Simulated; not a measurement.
# Ag2K2Te6Y2, a composed functional: a self-consistent calculation at fixed positions

Program: an electronic-structure code (development build), plane waves with its own PAW datasets. The cell is a known structure type with other elements put in, then strained and with its atoms displaced. It was generated, and needn't be a real material.

## Input

Lengths are in Å, energies in eV and positions fractional. Keys for the starting density, mixing and convergence are left out.

```yaml
crystal:
  lattice:
    - [4.440264, -0.00844, 0.049861]
    - [2.234234, -7.3109, -0.045064]
    - [-0.127877, -0.107444, -11.406446]
  atoms:
    - { symbol: Ag, position: [0.511169, 0.072469, 0.7426] }
    - { symbol: Ag, position: [0.524038, 0.916547, 0.258092] }
    - { symbol: K, position: [0.726588, 0.512802, 0.759621] }
    - { symbol: K, position: [0.235338, 0.504266, 0.249219] }
    - { symbol: Te, position: [0.381983, 0.283224, 0.935394] }
    - { symbol: Te, position: [0.640822, 0.739891, 0.444378] }
    - { symbol: Te, position: [0.649373, 0.729204, 0.043866] }
    - { symbol: Te, position: [0.384089, 0.272537, 0.557988] }
    - { symbol: "Y", position: [0.028635, 0.024802, 0.00333] }
    - { symbol: "Y", position: [0.981006, 0.993684, 0.500328] }
    - { symbol: Te, position: [0.112363, 0.840891, 0.744778] }
    - { symbol: Te, position: [0.924035, 0.14169, 0.256488] }
kpoints:
  mp_grid: { grid: [4, 3, 2], shift: [0.5, 0.5, 0.5] }
magnetization:
  spin_polarized: false
scf:
  occupations: { method: gaussian, width: 0.0722 }
  lower_state_search: "off"
hamiltonian:
  pseudopotentials: { kind: paw }
  xc:
    exchange: { pbe: { weight: 1.0, kappa: 1.016, mu: 0.1326 } }
    correlation: pbesol
basis:
  ecutwfc: 420
```

## Result

- Free energy: -67184.8716 eV per cell, -5598.7393 eV per atom (its zero depends on the PAW datasets)
- Energy extrapolated to zero smearing: -67184.8614 eV per cell
- Valence electrons: 174
- k-points at the start of the run: 12
- Spin: not polarised

Electrons near each atom are the smooth valence density's integral over a sphere (radii in Å: Ag 1.40, K 1.40, Te 1.40, Y 1.40). The spheres may overlap, only waves up to 11 Å⁻¹ are summed, and the values aren't ionic charges.

| Atom | Electrons |
|---|---|
| Ag 1 | 18.19 |
| Ag 2 | 18.23 |
| K 3 | 7.87 |
| K 4 | 7.83 |
| Te 5 | 14.20 |
| Te 6 | 14.28 |
| Te 7 | 14.13 |
| Te 8 | 14.20 |
| Y 9 | 8.80 |
| Y 10 | 8.90 |
| Te 11 | 14.19 |
| Te 12 | 14.22 |

Long-wave Fourier components of the smooth valence density, as its integral over the cell times exp(-iG·r), in electrons:

| h k l | d, Å | Re | Im |
|---|---|---|---|
| 0 0 1 | 11.403 | -2.26 | 1.91 |
| 0 1 0 | 7.306 | 42.9 | 2.08 |
| 0 1 1 | 6.205 | 7.52 | -2.95 |
| 0 1 -1 | 6.099 | -16.3 | 0.76 |
| 0 0 2 | 5.701 | -16.5 | 3.21 |
| 0 1 2 | 4.537 | -19.8 | -2.06 |
| 0 1 -2 | 4.454 | -17.9 | 0.30 |
| 1 1 0 | 4.253 | -21.4 | 3.42 |
| 1 0 0 | 4.243 | -29.3 | 3.53 |
| 1 0 -1 | 4.012 | -12.1 | 4.03 |
| 1 1 -1 | 4.005 | 21.6 | -6.58 |
| 1 1 1 | 3.964 | -20.1 | -1.06 |
| 1 0 1 | 3.942 | 14.2 | -6.53 |
| 0 0 3 | 3.801 | 6.21 | 2.17 |

This state isn't known to be the ground state.
